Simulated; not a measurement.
# SrGaHSiTe2SbAg, PBE: a self-consistent calculation at fixed positions

Program: an electronic-structure code (development build), plane waves with its own PAW datasets. The cell is a stack of two films. It was generated, and needn't be a real material.

## Input

Lengths are in Å, energies in eV and positions fractional. Keys for the starting density, mixing and convergence are left out.

```yaml
crystal:
  lattice:
    - [4.338404, -0.003598, -0.003968]
    - [0.003943, -4.753968, 0.001587]
    - [-0.009797, -0.003574, 10.720992]
  atoms:
    - { symbol: Sr, position: [0.844026, 0.767924, 0.198166] }
    - { symbol: Ga, position: [0.31778, 0.237853, 0.069859] }
    - { symbol: H, position: [0.312118, 0.838826, 0.063239] }
    - { symbol: Si, position: [0.340055, 0.300987, 0.316553] }
    - { symbol: Te, position: [0.036944, 0.468393, 0.532628] }
    - { symbol: Te, position: [0.484804, 0.932856, 0.814195] }
    - { symbol: Sb, position: [0.050807, 0.449571, 0.819821] }
    - { symbol: Ag, position: [0.550095, 0.97141, 0.53471] }
kpoints:
  mp_grid: { grid: [4, 4, 2], shift: [0.5, 0.0, 0.5] }
magnetization:
  spin_polarized: false
scf:
  occupations: { method: fermi_dirac }
  lower_state_search: "off"
hamiltonian:
  pseudopotentials: { kind: paw }
  xc: pbe
basis:
  ecutwfc: 420
```

## Result

- Free energy: -36013.2029 eV per cell, -4501.6504 eV per atom (its zero depends on the PAW datasets)
- Energy extrapolated to zero smearing: -36013.1074 eV per cell
- Valence electrons: 94
- k-points at the start of the run: 16
- Spin: not polarised

Electrons near each atom are the smooth valence density's integral over a sphere (radii in Å: Sr 1.40, Ga 1.40, H 0.66, Si 1.40, Te 1.40, Sb 1.40, Ag 1.40). The spheres may overlap, only waves up to 11 Å⁻¹ are summed, and the values aren't ionic charges.

| Atom | Electrons |
|---|---|
| Sr 1 | 7.97 |
| Ga 2 | 11.82 |
| H 3 | 0.61 |
| Si 4 | 2.94 |
| Te 5 | 13.97 |
| Te 6 | 14.01 |
| Sb 7 | 12.91 |
| Ag 8 | 17.85 |

Long-wave Fourier components of the smooth valence density, as its integral over the cell times exp(-iG·r), in electrons:

| h k l | d, Å | Re | Im |
|---|---|---|---|
| 0 0 1 | 10.721 | -7.10 | 16.2 |
| 0 0 2 | 5.361 | 10.3 | -5.10 |
| 0 1 0 | 4.754 | 4.98 | -3.80 |
| 0 1 1 | 4.347 | -3.39 | -5.23 |
| 0 1 -1 | 4.345 | -0.33 | -6.76 |
| 1 0 0 | 4.338 | -6.60 | -9.67 |
| 1 0 -1 | 4.024 | -2.50 | -8.40 |
| 1 0 1 | 4.019 | 2.58 | -13.2 |
| 0 0 3 | 3.574 | -40.0 | 1.89 |
| 0 1 2 | 3.558 | -0.39 | -13.4 |
| 0 1 -2 | 3.556 | 6.08 | -6.28 |
| 1 0 -2 | 3.375 | -5.92 | -6.49 |
| 1 0 2 | 3.369 | -5.78 | -2.38 |
| 1 1 0 | 3.207 | -53.7 | 3.89 |

This state isn't known to be the ground state.
